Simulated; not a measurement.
# Cu2B2Pr, PBE: a self-consistent calculation at fixed positions

Program: an electronic-structure code (development build), plane waves with its own PAW datasets. The cell is a known structure type with other elements put in, then strained and with its atoms displaced. It was generated, and needn't be a real material.

## Input

Lengths are in Å, energies in eV and positions fractional. Keys for the starting density, mixing and convergence are left out.

```yaml
crystal:
  lattice:
    - [0.000206, 3.918573, 0.001441]
    - [3.919677, 0.000206, 0.0009]
    - [1.958887, 1.957703, -4.585026]
  atoms:
    - { symbol: Cu, position: [0.73932, 0.249054, 0.498275] }
    - { symbol: Cu, position: [0.339133, 0.805812, 0.454821] }
    - { symbol: B, position: [0.319942, 0.37511, 0.269289] }
    - { symbol: B, position: [0.6749, 0.675436, 0.73382] }
    - { symbol: Pr, position: [0.038309, 0.013595, 0.988981] }
kpoints:
  mp_grid: { grid: [5, 5, 4], shift: [0.0, 0.0, 0.5] }
magnetization:
  spin_polarized: false
scf:
  occupations: { method: fermi_dirac }
  lower_state_search: "off"
hamiltonian:
  pseudopotentials: { kind: paw }
  xc: pbe
basis:
  ecutwfc: 420
```

## Result

- Free energy: -20495.6854 eV per cell, -4099.1371 eV per atom (its zero depends on the PAW datasets)
- Energy extrapolated to zero smearing: -20495.4952 eV per cell
- Valence electrons: 57
- k-points at the start of the run: 50
- Spin: not polarised

Electrons near each atom are the smooth valence density's integral over a sphere (radii in Å: Cu 1.40, B 1.15, Pr 1.40). The spheres may overlap, only waves up to 11 Å⁻¹ are summed, and the values aren't ionic charges.

| Atom | Electrons |
|---|---|
| Cu 1 | 18.99 |
| Cu 2 | 18.94 |
| B 3 | 2.62 |
| B 4 | 2.50 |
| Pr 5 | 10.44 |

Long-wave Fourier components of the smooth valence density, as its integral over the cell times exp(-iG·r), in electrons:

| h k l | d, Å | Re | Im |
|---|---|---|---|
| 0 0 1 | 4.586 | -24.6 | -4.28 |
| 0 1 0 | 3.605 | 10.5 | -1.22 |
| 1 0 0 | 3.604 | -4.11 | 0.64 |
| 0 1 1 | 3.604 | 3.15 | 0.38 |
| 1 0 1 | 3.603 | 9.43 | -1.78 |
| 1 1 1 | 2.771 | -18.4 | 5.49 |
| 1 -1 0 | 2.771 | -20.6 | 1.73 |
| 1 0 -1 | 2.411 | 15.6 | -5.41 |
| 0 1 -1 | 2.411 | -2.42 | 1.71 |
| 0 1 2 | 2.410 | 2.58 | -0.32 |
| 1 0 2 | 2.410 | 3.74 | -0.42 |
| 1 1 0 | 2.373 | 23.2 | -10.2 |
| 1 -1 -1 | 2.372 | 27.1 | -6.32 |
| 1 -1 1 | 2.372 | 29.3 | 1.56 |

This state isn't known to be the ground state.
